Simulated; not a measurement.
# Rh4La2, a composed functional: a self-consistent calculation at fixed positions

Program: an electronic-structure code (development build), plane waves with its own PAW datasets. The cell matches entry 1523500 of the Crystallography Open Database, at 1.036 times its volume per atom.

## Input

Lengths are in Å, energies in eV and positions fractional. Keys for the starting density, mixing and convergence are left out.

```yaml
crystal:
  lattice:
    - [0.0, 3.868669, 3.868669]
    - [3.868669, 0.0, 3.868669]
    - [3.868669, 3.868669, 0.0]
  atoms:
    - { symbol: Rh, position: [0.625, 0.625, 0.625] }
    - { symbol: Rh, position: [0.125, 0.625, 0.625] }
    - { symbol: Rh, position: [0.625, 0.625, 0.125] }
    - { symbol: Rh, position: [0.625, 0.125, 0.625] }
    - { symbol: La, position: [0.0, 0.0, 0.0] }
    - { symbol: La, position: [0.25, 0.25, 0.25] }
kpoints:
  mp_grid: { grid: [4, 4, 4], shift: [0.0, 0.0, 0.0] }
magnetization:
  spin_polarized: false
scf:
  occupations: { method: fermi_dirac }
  lower_state_search: "off"
hamiltonian:
  pseudopotentials: { kind: paw }
  xc: { exchange: { rpbe: 0.88, slater: 0.12 }, correlation: pbe }
basis:
  ecutwfc: 420
```

## Result

- Free energy: -38017.9525 eV per cell, -6336.3254 eV per atom (its zero depends on the PAW datasets)
- Energy extrapolated to zero smearing: -38017.8762 eV per cell
- Valence electrons: 90
- k-points at the start of the run: 8
- Spin: not polarised

Electrons near each atom are the smooth valence density's integral over a sphere (radii in Å: Rh 1.40, La 1.40). The spheres may overlap, only waves up to 11 Å⁻¹ are summed, and the values aren't ionic charges.

| Atom | Electrons |
|---|---|
| Rh 1 | 16.28 |
| Rh 2 | 16.28 |
| Rh 3 | 16.28 |
| Rh 4 | 16.28 |
| La 5 | 8.33 |
| La 6 | 8.33 |

Long-wave Fourier components of the smooth valence density, as its integral over the cell times exp(-iG·r), in electrons:

| h k l | d, Å | Re | Im |
|---|---|---|---|
| 1 1 1 | 4.467 | -12.7 | -12.7 |
| 0 0 1 | 4.467 | -12.7 | 12.7 |
| 0 1 0 | 4.467 | -12.7 | 12.7 |
| 1 0 0 | 4.467 | -12.7 | 12.7 |
| 0 1 -1 | 2.736 | 6.60 | 0.00 |
| 1 0 -1 | 2.736 | 6.60 | 0.00 |
| 1 1 2 | 2.736 | 6.60 | 0.00 |
| 1 2 1 | 2.736 | 6.60 | 0.00 |
| 1 -1 0 | 2.736 | 6.60 | 0.00 |
| 2 1 1 | 2.736 | 6.60 | 0.00 |
| 0 1 2 | 2.333 | 14.0 | 14.0 |
| 0 2 1 | 2.333 | 14.0 | 14.0 |
| 1 0 2 | 2.333 | 14.0 | 14.0 |
| 1 2 2 | 2.333 | 14.0 | -14.0 |

This state isn't known to be the ground state.
